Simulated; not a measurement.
# La2Fe2As2O2Te4Ce2, revPBE +U: a self-consistent calculation at fixed positions

Program: an electronic-structure code (development build), plane waves with its own PAW datasets. The cell is a stack of two films. It was generated, and needn't be a real material.

## Input

Lengths are in Å, energies in eV and positions fractional. Keys for the starting density, mixing and convergence are left out.

```yaml
crystal:
  lattice:
    - [9.0337, 0.031914, -0.022459]
    - [-0.015287, -4.081059, 0.002027]
    - [-0.02431, -0.00458, 9.575794]
  atoms:
    - { symbol: La, position: [0.505128, 0.08334, 0.281977] }
    - { symbol: La, position: [0.220436, 0.609257, 0.105786] }
    - { symbol: Fe, position: [0.832234, 0.054665, 0.080333] }
    - { symbol: Fe, position: [0.856921, 0.589692, 0.271741] }
    - { symbol: As, position: [0.007289, 0.102608, 0.294549] }
    - { symbol: As, position: [0.694838, 0.581027, 0.071123] }
    - { symbol: O, position: [0.347284, 0.105363, 0.086001] }
    - { symbol: O, position: [0.361426, 0.584215, 0.285955] }
    - { symbol: Te, position: [0.754898, 0.965774, 0.810727] }
    - { symbol: Te, position: [0.769695, 0.519495, 0.573117] }
    - { symbol: Te, position: [0.386241, 0.020445, 0.566319] }
    - { symbol: Te, position: [0.134238, 0.497779, 0.820479] }
    - { symbol: Ce, position: [0.042865, 0.996211, 0.550473] }
    - { symbol: Ce, position: [0.514112, 0.49208, 0.796496] }
kpoints:
  mp_grid: { grid: [2, 5, 2], shift: [0.5, 0.5, 0.5] }
magnetization:
  spin_polarized: false
scf:
  occupations: { method: gaussian, width: 0.1442 }
  lower_state_search: "off"
hamiltonian:
  pseudopotentials: { kind: paw }
  xc: revpbe
  hubbard:
    projectors: all-electron-ortho-atomic
    sites:
      - { species: Ce, l: f, u_eff: 6.73 }
      - { species: Fe, l: d, u_eff: 4.29 }
basis:
  ecutwfc: 420
```

## Result

- Free energy: -73446.6269 eV per cell, -5246.1876 eV per atom (its zero depends on the PAW datasets)
- Energy extrapolated to zero smearing: -73446.5740 eV per cell
- Valence electrons: 184
- k-points at the start of the run: 10
- Spin: not polarised

Electrons near each atom are the smooth valence density's integral over a sphere (radii in Å: La 1.40, Fe 1.40, As 1.40, O 0.95, Te 1.40, Ce 1.40). The spheres may overlap, only waves up to 11 Å⁻¹ are summed, and the values aren't ionic charges.

| Atom | Electrons |
|---|---|
| La 1 | 8.26 |
| La 2 | 8.45 |
| Fe 3 | 15.63 |
| Fe 4 | 15.52 |
| As 5 | 14.36 |
| As 6 | 14.25 |
| O 7 | 5.65 |
| O 8 | 5.68 |
| Te 9 | 14.23 |
| Te 10 | 14.18 |
| Te 11 | 14.26 |
| Te 12 | 14.20 |
| Ce 13 | 9.35 |
| Ce 14 | 9.32 |

Eigenvalues of the Hubbard occupation matrices (for one spin):

- Fe 3 3d: 0.15 0.58 0.88 0.91 0.95
- Fe 4 3d: 0.22 0.41 0.90 0.94 0.96
- Ce 13 4f: 0.00 0.00 0.01 0.01 0.01 0.02 0.41
- Ce 14 4f: 0.00 0.00 0.01 0.01 0.01 0.01 0.45

Long-wave Fourier components of the smooth valence density, as its integral over the cell times exp(-iG·r), in electrons:

| h k l | d, Å | Re | Im |
|---|---|---|---|
| 0 0 1 | 9.576 | 7.48 | -13.1 |
| 1 0 0 | 9.033 | 12.2 | 26.4 |
| 1 0 -1 | 6.588 | -5.79 | 22.8 |
| 1 0 1 | 6.554 | 4.21 | -0.92 |
| 0 0 2 | 4.788 | -17.2 | -18.9 |
| 2 0 0 | 4.517 | -19.9 | 22.1 |
| 1 0 -2 | 4.239 | -17.6 | -7.55 |
| 1 0 2 | 4.222 | -0.09 | 8.89 |
| 2 0 -1 | 4.093 | -50.2 | -2.20 |
| 0 1 0 | 4.081 | 0.36 | 3.56 |
| 2 0 1 | 4.077 | 1.94 | -22.3 |
| 0 1 1 | 3.756 | -9.22 | -0.94 |
| 0 1 -1 | 3.753 | -7.14 | 6.98 |
| 1 -1 0 | 3.729 | 11.0 | -3.15 |

This state isn't known to be the ground state.
